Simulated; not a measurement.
# Sr4Pd4In2, PBE: a self-consistent calculation at fixed positions

Program: an electronic-structure code (development build), plane waves with its own PAW datasets. The cell is disordered. It was generated, and needn't be a real material.

## Input

Lengths are in Å, energies in eV and positions fractional. Keys for the starting density, mixing and convergence are left out.

```yaml
crystal:
  lattice:
    - [7.103022, 0.110111, -0.139525]
    - [0.910253, 6.706664, -0.03363]
    - [0.433482, 0.577042, 5.893184]
  atoms:
    - { symbol: Sr, position: [0.969154, 0.201949, 0.298173] }
    - { symbol: Sr, position: [0.873346, 0.369219, 0.789031] }
    - { symbol: Sr, position: [0.434488, 0.023439, 0.275326] }
    - { symbol: Sr, position: [0.093715, 0.774071, 0.628263] }
    - { symbol: Pd, position: [0.801611, 0.943499, 0.984706] }
    - { symbol: Pd, position: [0.731655, 0.657942, 0.391778] }
    - { symbol: Pd, position: [0.555683, 0.66324, 0.990352] }
    - { symbol: Pd, position: [0.074676, 0.63444, 0.148093] }
    - { symbol: In, position: [0.455543, 0.460618, 0.640681] }
    - { symbol: In, position: [0.30949, 0.104875, 0.773412] }
kpoints:
  mp_grid: { grid: [3, 3, 3], shift: [0.0, 0.5, 0.5] }
magnetization:
  spin_polarized: false
scf:
  occupations: { method: fermi_dirac }
  lower_state_search: "off"
hamiltonian:
  pseudopotentials: { kind: paw }
  xc: pbe
basis:
  ecutwfc: 420
```

## Result

- Free energy: -53264.1467 eV per cell, -5326.4147 eV per atom (its zero depends on the PAW datasets)
- Energy extrapolated to zero smearing: -53264.0545 eV per cell
- Valence electrons: 138
- k-points at the start of the run: 14
- Spin: not polarised

Electrons near each atom are the smooth valence density's integral over a sphere (radii in Å: Sr 1.40, Pd 1.40, In 1.40). The spheres may overlap, only waves up to 11 Å⁻¹ are summed, and the values aren't ionic charges.

| Atom | Electrons |
|---|---|
| Sr 1 | 8.10 |
| Sr 2 | 8.15 |
| Sr 3 | 8.10 |
| Sr 4 | 8.14 |
| Pd 5 | 17.18 |
| Pd 6 | 17.20 |
| Pd 7 | 17.12 |
| Pd 8 | 17.11 |
| In 9 | 11.50 |
| In 10 | 11.53 |

Long-wave Fourier components of the smooth valence density, as its integral over the cell times exp(-iG·r), in electrons:

| h k l | d, Å | Re | Im |
|---|---|---|---|
| 1 0 0 | 7.019 | 0.49 | 16.0 |
| 0 1 0 | 6.662 | -8.88 | 29.2 |
| 0 0 1 | 5.902 | 16.7 | -2.77 |
| 1 1 0 | 5.226 | -11.6 | -4.98 |
| 0 1 1 | 4.640 | 26.9 | 13.8 |
| 1 0 1 | 4.610 | 12.1 | -4.83 |
| 1 -1 0 | 4.516 | 18.7 | -3.34 |
| 1 0 -1 | 4.430 | -8.18 | 20.2 |
| 0 1 -1 | 4.225 | -5.69 | 8.95 |
| 1 1 1 | 4.132 | 1.48 | 23.6 |
| 1 1 -1 | 3.725 | -2.08 | -5.03 |
| 1 -1 -1 | 3.654 | -7.26 | 11.3 |
| 1 -1 1 | 3.523 | 2.42 | 30.9 |
| 2 0 0 | 3.510 | 6.20 | 2.75 |

This state isn't known to be the ground state.
